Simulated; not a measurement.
# SeSn, r2SCAN: a self-consistent calculation at fixed positions

Program: an electronic-structure code (development build), plane waves with its own PAW datasets. The cell is a known structure type with other elements put in, then strained and with its atoms displaced. It was generated, and needn't be a real material.

## Input

Lengths are in Å, energies in eV and positions fractional. Keys for the starting density, mixing and convergence are left out.

```yaml
crystal:
  lattice:
    - [0.019308, 2.758048, 2.744138]
    - [2.794215, 0.011562, 2.751884]
    - [2.803788, 2.775367, 0.001989]
  atoms:
    - { symbol: Se, position: [0.52314, 0.49023, 0.481574] }
    - { symbol: Sn, position: [0.018095, 0.99073, 0.9988] }
kpoints:
  mp_grid: { grid: [6, 6, 6], shift: [0.5, 0.0, 0.0] }
magnetization:
  spin_polarized: false
scf:
  occupations: { method: fermi_dirac }
  lower_state_search: "off"
hamiltonian:
  pseudopotentials: { kind: paw }
  xc: r2scan
basis:
  ecutwfc: 500
```

## Result

- Free energy: -11516.8690 eV per cell, -5758.4345 eV per atom (its zero depends on the PAW datasets)
- Energy extrapolated to zero smearing: -11516.8638 eV per cell
- Valence electrons: 30
- k-points at the start of the run: 108
- Spin: not polarised

Electrons near each atom are the smooth valence density's integral over a sphere (radii in Å: Se 1.40, Sn 1.40). The spheres may overlap, only waves up to 11 Å⁻¹ are summed, and the values aren't ionic charges.

| Atom | Electrons |
|---|---|
| Se 1 | 15.25 |
| Sn 2 | 12.29 |

Long-wave Fourier components of the smooth valence density, as its integral over the cell times exp(-iG·r), in electrons:

| h k l | d, Å | Re | Im |
|---|---|---|---|
| 1 1 1 | 3.206 | -2.78 | -0.76 |
| 0 0 1 | 3.203 | -2.70 | -1.24 |
| 0 1 0 | 3.188 | -2.76 | -0.20 |
| 1 0 0 | 3.176 | -2.73 | 0.67 |
| 0 1 1 | 2.789 | 17.9 | 2.35 |
| 1 0 1 | 2.761 | 17.8 | -1.10 |
| 1 1 0 | 2.747 | 17.8 | -1.29 |
| 1 1 2 | 1.972 | 12.7 | 0.93 |
| 1 2 1 | 1.961 | 12.7 | 0.76 |
| 1 0 -1 | 1.954 | 12.3 | -2.57 |
| 1 -1 0 | 1.952 | 12.4 | -2.42 |
| 0 1 -1 | 1.949 | 12.6 | -0.16 |
| 2 1 1 | 1.945 | 12.4 | -1.66 |
| 1 2 2 | 1.684 | -2.25 | -1.26 |

This state isn't known to be the ground state.
